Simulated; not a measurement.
# Li6FI3, a composed functional: a self-consistent calculation at fixed positions

Program: an electronic-structure code (development build), plane waves with its own PAW datasets. The cell is a known structure type with other elements put in, at an estimated volume. It was generated, and needn't be a real material.

## Input

Lengths are in Å, energies in eV and positions fractional. Keys for the starting density, mixing and convergence are left out.

```yaml
crystal:
  lattice:
    - [0.0, 4.820154, 4.820154]
    - [4.820154, 0.0, 4.820154]
    - [4.820154, 4.820154, 0.0]
  atoms:
    - { symbol: Li, position: [0.649, 0.351, 0.351] }
    - { symbol: Li, position: [0.351, 0.649, 0.351] }
    - { symbol: Li, position: [0.351, 0.649, 0.649] }
    - { symbol: Li, position: [0.649, 0.351, 0.649] }
    - { symbol: Li, position: [0.351, 0.351, 0.649] }
    - { symbol: Li, position: [0.649, 0.649, 0.351] }
    - { symbol: F, position: [0.5, 0.5, 0.5] }
    - { symbol: I, position: [0.25, 0.25, 0.25] }
    - { symbol: I, position: [0.75, 0.75, 0.75] }
    - { symbol: I, position: [0.0, 0.0, 0.0] }
kpoints:
  mp_grid: { grid: [3, 3, 3], shift: [0.0, 0.0, 0.0] }
magnetization:
  spin_polarized: false
scf:
  occupations: { method: fermi_dirac }
  lower_state_search: "off"
hamiltonian:
  pseudopotentials: { kind: paw }
  xc:
    exchange: { pbe: { weight: 1.0, kappa: 0.62, mu: 0.1976 } }
    correlation: pbe
basis:
  ecutwfc: 420
```

## Result

- Free energy: -24489.2701 eV per cell, -2448.9270 eV per atom (its zero depends on the PAW datasets)
- Energy extrapolated to zero smearing: -24489.1843 eV per cell
- Valence electrons: 76
- k-points at the start of the run: 4
- Spin: not polarised

Electrons near each atom are the smooth valence density's integral over a sphere (radii in Å: Li 1.40, F 0.96, I 1.40). The spheres may overlap, only waves up to 11 Å⁻¹ are summed, and the values aren't ionic charges.

| Atom | Electrons |
|---|---|
| Li 1 | 5.26 |
| Li 2 | 5.26 |
| Li 3 | 5.26 |
| Li 4 | 5.26 |
| Li 5 | 5.26 |
| Li 6 | 5.26 |
| F 7 | 7.23 |
| I 8 | 14.95 |
| I 9 | 14.95 |
| I 10 | 15.06 |

Long-wave Fourier components of the smooth valence density, as its integral over the cell times exp(-iG·r), in electrons:

| h k l | d, Å | Re | Im |
|---|---|---|---|
| 0 0 1 | 5.566 | -0.55 | 0.00 |
| 0 1 0 | 5.566 | -0.55 | 0.00 |
| 1 0 0 | 5.566 | -0.55 | 0.00 |
| 1 1 1 | 5.566 | -0.55 | 0.00 |
| 0 1 1 | 4.820 | 0.55 | 0.00 |
| 1 0 1 | 4.820 | 0.55 | 0.00 |
| 1 1 0 | 4.820 | 0.55 | 0.00 |
| 1 2 1 | 3.408 | 40.9 | 0.00 |
| 2 1 1 | 3.408 | 40.9 | 0.00 |
| 0 1 -1 | 3.408 | 40.9 | 0.00 |
| 1 0 -1 | 3.408 | 40.9 | 0.00 |
| 1 1 2 | 3.408 | 40.9 | 0.00 |
| 1 -1 0 | 3.408 | 40.9 | 0.00 |
| 0 1 2 | 2.907 | 3.53 | 0.00 |

This state isn't known to be the ground state.
